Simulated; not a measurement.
# Ru4Ag2, r2SCAN with spin-orbit coupling: a self-consistent calculation at fixed positions

Program: an electronic-structure code (development build), plane waves with its own PAW datasets. The cell is a known structure type with other elements put in, at an estimated volume. It was generated, and needn't be a real material.

## Input

Lengths are in Å, energies in eV and positions fractional. Keys for the starting density, mixing and convergence are left out.

```yaml
crystal:
  lattice:
    - [0.0, 3.605482, 3.605482]
    - [3.605482, 0.0, 3.605482]
    - [3.605482, 3.605482, 0.0]
  atoms:
    - { symbol: Ru, position: [0.625, 0.625, 0.625], spin: 2, spin_axis: [-0.98751, -0.07673, -0.13761] }
    - { symbol: Ru, position: [0.125, 0.625, 0.625], spin: 2, spin_axis: [-0.98751, -0.07673, -0.13761] }
    - { symbol: Ru, position: [0.625, 0.625, 0.125], spin: 2, spin_axis: [-0.98751, -0.07673, -0.13761] }
    - { symbol: Ru, position: [0.625, 0.125, 0.625], spin: 2, spin_axis: [-0.98751, -0.07673, -0.13761] }
    - { symbol: Ag, position: [0.0, 0.0, 0.0] }
    - { symbol: Ag, position: [0.25, 0.25, 0.25] }
kpoints:
  mp_grid: { grid: [4, 4, 4], shift: [0.0, 0.0, 0.0] }
magnetization:
  noncollinear: true
  spin_orbit: true
scf:
  occupations: { method: fermi_dirac }
hamiltonian:
  pseudopotentials: { kind: paw_fr }
  xc: r2scan
basis:
  ecutwfc: 500
```

## Result

- Free energy: -38725.6837 eV per cell, -6454.2806 eV per atom (its zero depends on the PAW datasets)
- Energy extrapolated to zero smearing: -38725.6162 eV per cell
- Valence electrons: 102
- k-points at the start of the run: 36
- Spin: spinor wavefunctions
- Total spin moment of the cell: about (-4.9, -0.4, -0.7) μB

Electrons near each atom are the smooth valence density's integral over a sphere (radii in Å: Ru 1.40, Ag 1.40). The spheres may overlap, only waves up to 11 Å⁻¹ are summed, and the values aren't ionic charges. The spin moments are the program's own, under a smooth weight round each atom that overlaps its neighbours', so an atom can show some of a neighbour's spin and they needn't add up to the total.

| Atom | Electrons | Spin moment (x, y, z), μB |
|---|---|---|
| Ru 1 | 15.36 | -1.05, -0.08, -0.15 |
| Ru 2 | 15.36 | -1.05, -0.08, -0.15 |
| Ru 3 | 15.36 | -1.05, -0.08, -0.15 |
| Ru 4 | 15.36 | -1.05, -0.08, -0.15 |
| Ag 5 | 18.11 | -0.07, -0.01, -0.01 |
| Ag 6 | 18.11 | -0.07, -0.01, -0.01 |

Long-wave Fourier components of the smooth valence density, as its integral over the cell times exp(-iG·r), in electrons:

| h k l | d, Å | Re | Im |
|---|---|---|---|
| 0 1 0 | 4.163 | -1.96 | 1.96 |
| 1 0 0 | 4.163 | -1.96 | 1.96 |
| 0 0 1 | 4.163 | -1.96 | 1.96 |
| 1 1 1 | 4.163 | -1.96 | -1.96 |
| 1 2 1 | 2.550 | 22.1 | 0.00 |
| 1 -1 0 | 2.550 | 22.1 | 0.00 |
| 2 1 1 | 2.550 | 22.1 | 0.00 |
| 0 1 -1 | 2.550 | 22.1 | 0.00 |
| 1 0 -1 | 2.550 | 22.1 | 0.00 |
| 1 1 2 | 2.550 | 22.1 | 0.00 |
| 0 2 1 | 2.174 | 18.6 | 18.6 |
| 1 1 -1 | 2.174 | 18.6 | -18.6 |
| 1 2 0 | 2.174 | 18.6 | 18.6 |
| 1 -1 1 | 2.174 | 18.6 | -18.6 |

This state isn't known to be the ground state.
